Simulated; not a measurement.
# NaBiF6, PBE: a self-consistent calculation at fixed positions

Program: an electronic-structure code (development build), plane waves with its own PAW datasets. The cell is a known structure type with other elements put in, at an estimated volume. It was generated, and needn't be a real material.

## Input

Lengths are in Å, energies in eV and positions fractional. Keys for the starting density, mixing and convergence are left out.

```yaml
crystal:
  lattice:
    - [5.295954, 0.0, 0.0]
    - [-2.647977, 4.586433, 0.0]
    - [0.0, -3.057619, 4.766798]
  atoms:
    - { symbol: Na, position: [0.5, 0.0, 0.5] }
    - { symbol: Bi, position: [0.0, 0.0, 0.0] }
    - { symbol: F, position: [0.399, 0.214, 0.24] }
    - { symbol: F, position: [0.026, 0.425, 0.24] }
    - { symbol: F, position: [0.815, 0.841, 0.24] }
    - { symbol: F, position: [0.601, 0.786, 0.76] }
    - { symbol: F, position: [0.974, 0.575, 0.76] }
    - { symbol: F, position: [0.185, 0.159, 0.76] }
kpoints:
  mp_grid: { grid: [4, 5, 4], shift: [0.5, 0.0, 0.0] }
magnetization:
  spin_polarized: false
scf:
  occupations: { method: fermi_dirac }
  lower_state_search: "off"
hamiltonian:
  pseudopotentials: { kind: paw }
  xc: pbe
basis:
  ecutwfc: 420
```

## Result

- Free energy: -18732.8917 eV per cell, -2341.6115 eV per atom (its zero depends on the PAW datasets)
- Energy extrapolated to zero smearing: -18732.8917 eV per cell
- Valence electrons: 66
- k-points at the start of the run: 40
- Spin: not polarised

Electrons near each atom are the smooth valence density's integral over a sphere (radii in Å: Na 1.40, Bi 1.40, F 0.96). The spheres may overlap, only waves up to 11 Å⁻¹ are summed, and the values aren't ionic charges.

| Atom | Electrons |
|---|---|
| Na 1 | 8.21 |
| Bi 2 | 13.79 |
| F 3 | 6.74 |
| F 4 | 6.74 |
| F 5 | 6.74 |
| F 6 | 6.74 |
| F 7 | 6.74 |
| F 8 | 6.74 |

Long-wave Fourier components of the smooth valence density, as its integral over the cell times exp(-iG·r), in electrons:

| h k l | d, Å | Re | Im |
|---|---|---|---|
| 0 0 1 | 4.767 | 5.62 | 0.00 |
| 1 0 0 | 4.367 | 10.1 | 0.00 |
| 0 1 -1 | 4.367 | 10.1 | 0.00 |
| 1 -1 0 | 4.367 | 10.1 | 0.00 |
| 1 0 -1 | 3.861 | 15.2 | 0.00 |
| 0 1 0 | 3.861 | 15.2 | 0.00 |
| 1 -1 1 | 3.861 | 15.2 | 0.00 |
| 0 1 -2 | 2.820 | 15.8 | 0.00 |
| 1 0 1 | 2.820 | 15.8 | 0.00 |
| 1 -1 -1 | 2.820 | 15.8 | 0.00 |
| 1 1 -1 | 2.648 | -0.31 | 0.00 |
| 1 -2 1 | 2.648 | -0.31 | 0.00 |
| 2 -1 0 | 2.648 | -0.31 | 0.00 |
| 0 1 1 | 2.427 | -5.71 | 0.00 |

This state isn't known to be the ground state.
